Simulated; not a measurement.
# CoAgF3, a composed functional: a self-consistent calculation at fixed positions

Program: an electronic-structure code (development build), plane waves with its own PAW datasets. The cell is a known structure type with other elements put in, at an estimated volume. It was generated, and needn't be a real material.

## Input

Lengths are in Å, energies in eV and positions fractional. Keys for the starting density, mixing and convergence are left out.

```yaml
crystal:
  lattice:
    - [3.786184, 0.0, 0.0]
    - [0.0, 3.786184, 0.0]
    - [0.0, 0.0, 3.786184]
  atoms:
    - { symbol: Co, position: [0.5, 0.5, 0.5], spin: 3.0 }
    - { symbol: Ag, position: [0.0, 0.0, 0.0] }
    - { symbol: F, position: [0.5, 0.5, 0.0] }
    - { symbol: F, position: [0.0, 0.5, 0.5] }
    - { symbol: F, position: [0.5, 0.0, 0.5] }
kpoints:
  mp_grid: { grid: [3, 3, 3], shift: [0, 0, 0] }
magnetization:
  spin_polarized: true
scf:
  occupations: { method: fermi_dirac }
hamiltonian:
  pseudopotentials: { kind: paw }
  xc: { preset: r2scan0, exx: 0.069 }
basis:
  ecutwfc: 500
```

## Result

The hybrid ran on the mesh above. Its free energy and density were then corrected to a 5×5×5 mesh, by adding the change that an r2SCAN run showed between the two meshes.

- Free energy: -15163.4579 eV per cell, -3032.6916 eV per atom (its zero depends on the PAW datasets)
- Valence electrons: 57
- Spin: collinear
- Total spin moment of the cell: about 3.0 μB

Electrons near each atom are the smooth valence density's integral over a sphere (radii in Å: Co 1.39, Ag 1.40, F 0.96). The spheres may overlap, only waves up to 11 Å⁻¹ are summed, and the values aren't ionic charges. The spin moments are the program's own, from other spheres that don't overlap.

| Atom | Electrons | Spin moment, μB |
|---|---|---|
| Co 1 | 17.61 | 2.58 |
| Ag 2 | 17.76 | 0.00 |
| F 3 | 6.81 | 0.08 |
| F 4 | 6.81 | 0.08 |
| F 5 | 6.81 | 0.08 |

Long-wave Fourier components of the smooth valence density, as its integral over the cell times exp(-iG·r), in electrons:

| h k l | d, Å | Re | Im |
|---|---|---|---|
| 0 0 1 | 3.786 | -5.24 | 0.00 |
| 0 1 0 | 3.786 | -5.24 | 0.00 |
| 1 0 0 | 3.786 | -5.24 | 0.00 |
| 0 1 1 | 2.677 | 18.3 | 0.00 |
| 0 1 -1 | 2.677 | 18.2 | 0.00 |
| 1 0 1 | 2.677 | 18.2 | 0.00 |
| 1 0 -1 | 2.677 | 18.3 | 0.00 |
| 1 1 0 | 2.677 | 18.2 | 0.00 |
| 1 -1 0 | 2.677 | 18.3 | 0.00 |
| 1 1 1 | 2.186 | 12.4 | 0.00 |
| 1 1 -1 | 2.186 | 12.4 | 0.00 |
| 1 -1 1 | 2.186 | 12.4 | 0.00 |
| 1 -1 -1 | 2.186 | 12.3 | 0.00 |
| 0 0 2 | 1.893 | 28.4 | 0.00 |

This state isn't known to be the ground state. A hybrid can settle in a wrong state on a partly filled d or f shell, so these values are doubtful.
